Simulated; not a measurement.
# HoS2Rb, revPBE: a self-consistent calculation at fixed positions

Program: an electronic-structure code (development build), plane waves with its own PAW datasets. The cell is a known structure type with other elements put in, at an estimated volume. It was generated, and needn't be a real material.

## Input

Lengths are in Å, energies in eV and positions fractional. Keys for the starting density, mixing and convergence are left out.

```yaml
crystal:
  lattice:
    - [2.113216, 3.660196, 0.0]
    - [-2.113216, 3.660196, 0.0]
    - [0.0, -2.440127, 7.06725]
  atoms:
    - { symbol: Ho, position: [0.0, 0.0, 0.0] }
    - { symbol: S, position: [0.25749, 0.25749, 0.77247] }
    - { symbol: S, position: [0.74251, 0.74251, 0.22753] }
    - { symbol: Rb, position: [0.5, 0.5, 0.5] }
kpoints:
  mp_grid: { grid: [5, 5, 3], shift: [0.5, 0.5, 0.0] }
magnetization:
  spin_polarized: false
scf:
  occupations: { method: fermi_dirac, width: 0.0208 }
  lower_state_search: "off"
hamiltonian:
  pseudopotentials: { kind: paw }
  xc: revpbe
basis:
  ecutwfc: 420
```

## Result

- Free energy: -16412.0017 eV per cell, -4103.0004 eV per atom (its zero depends on the PAW datasets)
- Energy extrapolated to zero smearing: -16411.9713 eV per cell
- Valence electrons: 42
- k-points at the start of the run: 24
- Spin: not polarised

Electrons near each atom are the smooth valence density's integral over a sphere (radii in Å: Ho 1.40, S 1.32, Rb 1.40). The spheres may overlap, only waves up to 11 Å⁻¹ are summed, and the values aren't ionic charges.

| Atom | Electrons |
|---|---|
| Ho 1 | 18.75 |
| S 2 | 5.30 |
| S 3 | 5.30 |
| Rb 4 | 7.55 |

Long-wave Fourier components of the smooth valence density, as its integral over the cell times exp(-iG·r), in electrons:

| h k l | d, Å | Re | Im |
|---|---|---|---|
| 0 0 1 | 7.067 | 12.8 | 0.00 |
| 1 0 0 | 3.607 | 9.57 | 0.00 |
| 1 1 -1 | 3.607 | 9.57 | 0.00 |
| 0 1 0 | 3.607 | 9.57 | 0.00 |
| 0 0 2 | 3.534 | 13.4 | 0.00 |
| 1 0 -1 | 3.460 | 13.0 | 0.00 |
| 1 1 0 | 3.460 | 13.0 | 0.00 |
| 0 1 -1 | 3.460 | 13.0 | 0.00 |
| 1 0 1 | 3.012 | 23.1 | 0.00 |
| 0 1 1 | 3.012 | 23.1 | 0.00 |
| 1 1 -2 | 3.012 | 23.1 | 0.00 |
| 0 1 -2 | 2.771 | 7.97 | 0.00 |
| 1 0 -2 | 2.771 | 7.97 | 0.00 |
| 1 1 1 | 2.771 | 7.97 | 0.00 |

This state isn't known to be the ground state.
